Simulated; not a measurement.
# MoB2, a composed functional: a self-consistent calculation at fixed positions

Program: an electronic-structure code (development build), plane waves with its own PAW datasets. The cell matches entry 1510763 of the Crystallography Open Database, at 1.003 times its volume per atom.

## Input

Lengths are in Å, energies in eV and positions fractional. Keys for the starting density, mixing and convergence are left out.

```yaml
crystal:
  lattice:
    - [1.520953, 2.634366, 0.0]
    - [-1.520953, 2.634366, 0.0]
    - [0.0, 0.0, 3.05792]
  atoms:
    - { symbol: Mo, position: [0.0, 0.0, 0.0] }
    - { symbol: B, position: [0.3333, 0.3334, 0.5] }
    - { symbol: B, position: [0.6666, 0.6667, 0.5] }
kpoints:
  mp_grid: { grid: [4, 4, 4], shift: [0, 0, 0] }
magnetization:
  spin_polarized: false
scf:
  occupations: { method: fermi_dirac }
hamiltonian:
  pseudopotentials: { kind: paw }
  xc: { preset: r2scan0, exx: 0.354 }
basis:
  ecutwfc: 500
```

## Result

The hybrid ran on the mesh above. Its free energy and density were then corrected to a 7×7×6 mesh, by adding the change that an r2SCAN run showed between the two meshes.

- Free energy: -5279.6361 eV per cell, -1759.8787 eV per atom (its zero depends on the PAW datasets)
- Valence electrons: 20
- k-points at the start of the run: 21
- Spin: not polarised

Electrons near each atom are the smooth valence density's integral over a sphere (radii in Å: Mo 1.40, B 1.15). The spheres may overlap, only waves up to 11 Å⁻¹ are summed, and the values aren't ionic charges.

| Atom | Electrons |
|---|---|
| Mo 1 | 13.32 |
| B 2 | 3.63 |
| B 3 | 3.63 |

Long-wave Fourier components of the smooth valence density, as its integral over the cell times exp(-iG·r), in electrons:

| h k l | d, Å | Re | Im |
|---|---|---|---|
| 0 0 1 | 3.058 | 5.02 | 0.00 |
| 0 1 0 | 2.634 | 5.49 | 0.00 |
| 1 0 0 | 2.634 | 5.49 | 0.00 |
| 1 1 0 | 2.634 | 5.50 | 0.00 |
| 0 1 1 | 1.996 | 4.81 | 0.00 |
| 0 1 -1 | 1.996 | 4.81 | 0.00 |
| 1 0 1 | 1.996 | 4.81 | 0.00 |
| 1 0 -1 | 1.996 | 4.81 | 0.00 |
| 1 1 1 | 1.996 | 4.79 | 0.00 |
| 1 1 -1 | 1.996 | 4.79 | 0.00 |
| 0 0 2 | 1.529 | 2.43 | 0.00 |
| 1 -1 0 | 1.521 | 2.34 | 0.00 |
| 1 2 0 | 1.521 | 2.31 | 0.00 |
| 2 1 0 | 1.521 | 2.31 | 0.00 |

This state isn't known to be the ground state.
